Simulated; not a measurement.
# RuNaO2, r2SCAN with spin-orbit coupling: a self-consistent calculation at fixed positions

Program: an electronic-structure code (development build), plane waves with its own PAW datasets. The cell is strained, with displaced atoms. It was generated, and needn't be a real material.

## Input

Lengths are in Å, energies in eV and positions fractional. Keys for the starting density, mixing and convergence are left out.

```yaml
crystal:
  lattice:
    - [1.565975, 2.676341, -0.000188]
    - [-1.551303, 2.66787, -0.002874]
    - [2.0e-06, -1.78462, 5.605061]
  atoms:
    - { symbol: Ru, position: [0.493116, 0.5053, 0.504863] }
    - { symbol: Na, position: [0.994786, 0.998849, 0.001482] }
    - { symbol: O, position: [0.234464, 0.241362, 0.7032] }
    - { symbol: O, position: [0.760562, 0.776058, 0.297728] }
kpoints:
  mp_grid: { grid: [7, 7, 3], shift: [0.5, 0.5, 0.5] }
magnetization:
  noncollinear: true
  spin_orbit: true
scf:
  occupations: { method: gaussian, width: 0.0178 }
hamiltonian:
  pseudopotentials: { kind: paw_fr }
  xc: r2scan
basis:
  ecutwfc: 500
```

## Result

- Free energy: -8509.5265 eV per cell, -2127.3816 eV per atom (its zero depends on the PAW datasets)
- Energy extrapolated to zero smearing: -8509.5255 eV per cell
- Valence electrons: 37
- k-points at the start of the run: 74
- Spin: spinor wavefunctions, with every site's spin moment under 0.01 μB

Electrons near each atom are the smooth valence density's integral over a sphere (radii in Å: Ru 1.40, Na 1.40, O 0.95). The spheres may overlap, only waves up to 11 Å⁻¹ are summed, and the values aren't ionic charges.

| Atom | Electrons |
|---|---|
| Ru 1 | 15.19 |
| Na 2 | 8.38 |
| O 3 | 5.69 |
| O 4 | 5.67 |

Long-wave Fourier components of the smooth valence density, as the integral over the cell of the density times exp(-iG·r), in electrons:

| h k l | d, Å | Re | Im |
|---|---|---|---|
| 0 0 1 | 5.604 | -8.79 | 0.34 |
| 0 0 2 | 2.802 | 8.23 | -0.63 |
| 1 0 0 | 2.665 | -1.54 | -0.15 |
| 0 1 0 | 2.652 | -1.30 | 0.28 |
| 1 1 -1 | 2.639 | -1.31 | -0.06 |
| 1 0 -1 | 2.569 | 6.62 | 0.73 |
| 0 1 -1 | 2.560 | 6.59 | 0.49 |
| 1 1 0 | 2.546 | 6.56 | 0.64 |
| 1 0 1 | 2.272 | 19.4 | 0.31 |
| 0 1 1 | 2.261 | 19.2 | -0.83 |
| 1 1 -2 | 2.256 | 19.2 | 0.62 |
| 1 0 -2 | 2.104 | 2.30 | -0.31 |
| 0 1 -2 | 2.101 | 2.13 | -0.18 |
| 1 1 1 | 2.091 | 2.16 | 0.17 |

A later search on this cell and these settings reached a state 55 meV per atom lower, so the state above isn't the ground state.
